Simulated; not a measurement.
# BiN2Th2, PBE: a self-consistent calculation at fixed positions

Program: an electronic-structure code (development build), plane waves with its own PAW datasets. The cell matches entry 2106253 of the Crystallography Open Database, at 1.021 times its volume per atom.

## Input

Lengths are in Å, energies in eV and positions fractional. Keys for the starting density, mixing and convergence are left out.

```yaml
crystal:
  lattice:
    - [0.0, 4.103774, 0.0]
    - [4.103774, 0.0, 0.0]
    - [2.051887, 2.051887, -6.858086]
  atoms:
    - { symbol: Bi, position: [0.0, 0.0, 0.0] }
    - { symbol: "N", position: [0.25, 0.75, 0.5] }
    - { symbol: "N", position: [0.75, 0.25, 0.5] }
    - { symbol: Th, position: [0.344, 0.344, 0.312] }
    - { symbol: Th, position: [0.656, 0.656, 0.688] }
kpoints:
  mp_grid: { grid: [5, 5, 3], shift: [0.0, 0.0, 0.0] }
magnetization:
  spin_polarized: false
scf:
  occupations: { method: fermi_dirac, width: 0.0502 }
  lower_state_search: "off"
hamiltonian:
  pseudopotentials: { kind: paw }
  xc: pbe
basis:
  ecutwfc: 420
```

## Result

- Free energy: -39638.8235 eV per cell, -7927.7647 eV per atom (its zero depends on the PAW datasets)
- Energy extrapolated to zero smearing: -39638.8122 eV per cell
- Valence electrons: 49
- k-points at the start of the run: 24
- Spin: not polarised

Electrons near each atom are the smooth valence density's integral over a sphere (radii in Å: Bi 1.40, N 1.02, Th 1.40). The spheres may overlap, only waves up to 11 Å⁻¹ are summed, and the values aren't ionic charges.

| Atom | Electrons |
|---|---|
| Bi 1 | 12.92 |
| N 2 | 4.87 |
| N 3 | 4.87 |
| Th 4 | 8.59 |
| Th 5 | 8.59 |

Long-wave Fourier components of the smooth valence density, as its integral over the cell times exp(-iG·r), in electrons:

| h k l | d, Å | Re | Im |
|---|---|---|---|
| 0 0 1 | 6.858 | -3.66 | 0.00 |
| 0 1 0 | 3.932 | 3.56 | 0.00 |
| 0 1 1 | 3.932 | 3.56 | 0.00 |
| 1 0 0 | 3.932 | 3.56 | 0.00 |
| 1 0 1 | 3.932 | 3.56 | 0.00 |
| 0 0 2 | 3.429 | 9.86 | 0.00 |
| 0 1 2 | 3.054 | 15.9 | 0.00 |
| 0 1 -1 | 3.054 | 15.9 | 0.00 |
| 1 0 2 | 3.054 | 15.9 | 0.00 |
| 1 0 -1 | 3.054 | 15.9 | 0.00 |
| 1 1 1 | 2.902 | 7.94 | 0.00 |
| 1 -1 0 | 2.902 | 7.94 | 0.00 |
| 1 1 0 | 2.672 | 10.9 | 0.00 |
| 1 1 2 | 2.672 | 10.9 | 0.00 |

This state isn't known to be the ground state.
